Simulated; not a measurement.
# O3TiLa, LC-ωPBE: a self-consistent calculation at fixed positions

Program: an electronic-structure code (development build), plane waves with its own PAW datasets. The cell matches entry 4124868 of the Crystallography Open Database, at 1.017 times its volume per atom.

## Input

Lengths are in Å, energies in eV and positions fractional. Keys for the starting density, mixing and convergence are left out.

```yaml
crystal:
  lattice:
    - [3.941517, 0.0, 0.0]
    - [0.0, 3.941517, 0.0]
    - [0.0, 0.0, 3.941517]
  atoms:
    - { symbol: O, position: [0.5, 0.5, 0.0] }
    - { symbol: O, position: [0.0, 0.5, 0.5] }
    - { symbol: O, position: [0.5, 0.0, 0.5] }
    - { symbol: Ti, position: [0.5, 0.5, 0.5] }
    - { symbol: La, position: [0.0, 0.0, 0.0] }
kpoints:
  mp_grid: { grid: [3, 3, 3], shift: [0, 0, 0] }
magnetization:
  spin_polarized: false
scf:
  occupations: { method: fermi_dirac }
hamiltonian:
  pseudopotentials: { kind: paw }
  xc: lc_wpbe
basis:
  ecutwfc: 420
```

## Result

The hybrid ran on the mesh above. Its free energy and density were then corrected to a 5×5×5 mesh, by adding the change that a PBE run showed between the two meshes.

- Free energy: -10459.5443 eV per cell, -2091.9089 eV per atom (its zero depends on the PAW datasets)
- Valence electrons: 41
- k-points at the start of the run: 4
- Spin: not polarised

Electrons near each atom are the smooth valence density's integral over a sphere (radii in Å: O 0.95, Ti 1.40, La 1.40). The spheres may overlap, only waves up to 11 Å⁻¹ are summed, and the values aren't ionic charges.

| Atom | Electrons |
|---|---|
| O 1 | 5.78 |
| O 2 | 5.78 |
| O 3 | 5.78 |
| Ti 4 | 12.03 |
| La 5 | 8.00 |

Long-wave Fourier components of the smooth valence density, as the integral over the cell of the density times exp(-iG·r), in electrons:

| h k l | d, Å | Re | Im |
|---|---|---|---|
| 0 0 1 | 3.942 | -8.06 | 0.00 |
| 0 1 0 | 3.942 | -8.06 | 0.00 |
| 1 0 0 | 3.942 | -8.06 | 0.00 |
| 0 1 1 | 2.787 | 5.91 | 0.00 |
| 0 1 -1 | 2.787 | 5.91 | 0.00 |
| 1 0 1 | 2.787 | 5.91 | 0.00 |
| 1 0 -1 | 2.787 | 5.91 | 0.00 |
| 1 1 0 | 2.787 | 5.91 | 0.00 |
| 1 -1 0 | 2.787 | 5.91 | 0.00 |
| 1 1 1 | 2.276 | 7.41 | 0.00 |
| 1 1 -1 | 2.276 | 7.41 | 0.00 |
| 1 -1 1 | 2.276 | 7.41 | 0.00 |
| 1 -1 -1 | 2.276 | 7.41 | 0.00 |
| 0 0 2 | 1.971 | 14.9 | 0.00 |

This state isn't known to be the ground state.
